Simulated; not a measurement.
# Ba2Ag10, r2SCAN: a self-consistent calculation at fixed positions

Program: an electronic-structure code (development build), plane waves with its own PAW datasets. The cell is strained, with displaced atoms. It was generated, and needn't be a real material.

## Input

Lengths are in Å, energies in eV and positions fractional. Keys for the starting density, mixing and convergence are left out.

```yaml
crystal:
  lattice:
    - [5.715249, -0.008801, -0.002457]
    - [-2.865246, 4.956689, -0.002805]
    - [-0.003905, -0.007402, 9.064177]
  atoms:
    - { symbol: Ba, position: [0.044455, 0.001766, 0.980201] }
    - { symbol: Ba, position: [0.019103, 0.043764, 0.498988] }
    - { symbol: Ag, position: [0.343854, 0.654007, 0.992288] }
    - { symbol: Ag, position: [0.363146, 0.650095, 0.505588] }
    - { symbol: Ag, position: [0.654365, 0.295138, 0.013295] }
    - { symbol: Ag, position: [0.61998, 0.348677, 0.507272] }
    - { symbol: Ag, position: [0.539382, 0.077768, 0.2505] }
    - { symbol: Ag, position: [0.500859, 0.048809, 0.778828] }
    - { symbol: Ag, position: [0.461428, 0.542849, 0.276347] }
    - { symbol: Ag, position: [0.543351, 0.525443, 0.766992] }
    - { symbol: Ag, position: [0.988824, 0.487032, 0.216809] }
    - { symbol: Ag, position: [0.999751, 0.466084, 0.753131] }
kpoints:
  mp_grid: { grid: [4, 4, 2], shift: [0.0, 0.0, 0.5] }
magnetization:
  spin_polarized: false
scf:
  occupations: { method: fermi_dirac }
  lower_state_search: "off"
hamiltonian:
  pseudopotentials: { kind: paw }
  xc: r2scan
basis:
  ecutwfc: 500
```

## Result

- Free energy: -87966.6982 eV per cell, -7330.5582 eV per atom (its zero depends on the PAW datasets)
- Energy extrapolated to zero smearing: -87966.5924 eV per cell
- Valence electrons: 210
- k-points at the start of the run: 16
- Spin: not polarised

Electrons near each atom are the smooth valence density's integral over a sphere (radii in Å: Ba 1.40, Ag 1.40). The spheres may overlap, only waves up to 11 Å⁻¹ are summed, and the values aren't ionic charges.

| Atom | Electrons |
|---|---|
| Ba 1 | 7.42 |
| Ba 2 | 7.41 |
| Ag 3 | 18.22 |
| Ag 4 | 18.31 |
| Ag 5 | 18.44 |
| Ag 6 | 18.21 |
| Ag 7 | 18.29 |
| Ag 8 | 18.28 |
| Ag 9 | 18.33 |
| Ag 10 | 18.24 |
| Ag 11 | 18.29 |
| Ag 12 | 18.15 |

Long-wave Fourier components of the smooth valence density, as the integral over the cell of the density times exp(-iG·r), in electrons:

| h k l | d, Å | Re | Im |
|---|---|---|---|
| 0 0 1 | 9.064 | 6.14 | 2.07 |
| 1 -1 0 | 4.957 | -42.7 | 2.59 |
| 0 1 0 | 4.952 | -54.0 | -14.5 |
| 1 0 0 | 4.944 | -59.0 | 1.84 |
| 0 0 2 | 4.532 | -16.5 | 6.28 |
| 1 -1 1 | 4.349 | -11.1 | 1.66 |
| 0 1 -1 | 4.349 | 5.90 | -2.31 |
| 1 -1 -1 | 4.349 | -22.4 | -5.23 |
| 0 1 1 | 4.343 | 4.38 | -1.90 |
| 1 0 -1 | 4.343 | 6.75 | 1.18 |
| 1 0 1 | 4.337 | 4.26 | 1.66 |
| 0 1 -2 | 3.346 | 11.7 | 0.92 |
| 1 -1 2 | 3.345 | 12.7 | 10.2 |
| 1 -1 -2 | 3.345 | 19.6 | -8.62 |

This state isn't known to be the ground state.
